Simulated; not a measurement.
# KYS2, Hartree-Fock: a self-consistent calculation at fixed positions

Program: an electronic-structure code (development build), plane waves with its own PAW datasets. The cell is a known structure type with other elements put in, then strained and with its atoms displaced. It was generated, and needn't be a real material.

## Input

Lengths are in Å, energies in eV and positions fractional. Keys for the starting density, mixing and convergence are left out.

```yaml
crystal:
  lattice:
    - [1.985034, 3.428943, 0.006484]
    - [-1.903951, 3.38213, 0.026569]
    - [-0.063017, -2.236162, 7.057447]
  atoms:
    - { symbol: K, position: [0.973404, 0.04673, 0.038261] }
    - { symbol: "Y", position: [0.557056, 0.404491, 0.518984] }
    - { symbol: S, position: [0.230974, 0.209742, 0.738584] }
    - { symbol: S, position: [0.737674, 0.764141, 0.267106] }
kpoints:
  mp_grid: { grid: [3, 4, 2], shift: [0, 0, 0] }
magnetization:
  spin_polarized: false
scf:
  occupations: { method: gaussian, width: 0.039 }
hamiltonian:
  pseudopotentials: { kind: paw }
  xc: hf
basis:
  ecutwfc: 420
```

## Result

The hybrid ran on the mesh above. Its free energy and density were then corrected to a 5×5×3 mesh, by adding the change that a PBE run showed between the two meshes.

- Free energy: -7110.7213 eV per cell, -1777.6803 eV per atom (its zero depends on the PAW datasets)
- Valence electrons: 32
- k-points at the start of the run: 14
- Spin: not polarised

Electrons near each atom are the smooth valence density's integral over a sphere (radii in Å: K 1.40, Y 1.40, S 1.32). The spheres may overlap, only waves up to 11 Å⁻¹ are summed, and the values aren't ionic charges.

| Atom | Electrons |
|---|---|
| K 1 | 7.98 |
| Y 2 | 8.67 |
| S 3 | 5.53 |
| S 4 | 5.55 |

Long-wave Fourier components of the smooth valence density, as the integral over the cell of the density times exp(-iG·r), in electrons:

| h k l | d, Å | Re | Im |
|---|---|---|---|
| 0 0 1 | 7.068 | -2.39 | -0.79 |
| 0 0 2 | 3.534 | 4.09 | -3.85 |
| 1 0 0 | 3.366 | 0.25 | 2.99 |
| 1 1 -1 | 3.356 | -0.52 | -1.55 |
| 0 1 0 | 3.308 | 1.71 | -4.71 |
| 1 0 -1 | 3.252 | 4.23 | 0.07 |
| 1 1 0 | 3.251 | 4.79 | -0.44 |
| 0 1 -1 | 3.175 | 3.45 | 2.78 |
| 1 0 1 | 2.864 | 14.2 | -2.14 |
| 1 1 -2 | 2.852 | 13.8 | 4.98 |
| 0 1 1 | 2.845 | 13.2 | 0.09 |
| 1 1 1 | 2.668 | 1.04 | -1.94 |
| 1 0 -2 | 2.664 | -0.09 | 3.37 |
| 0 1 -2 | 2.607 | 1.54 | -2.48 |

This state isn't known to be the ground state.
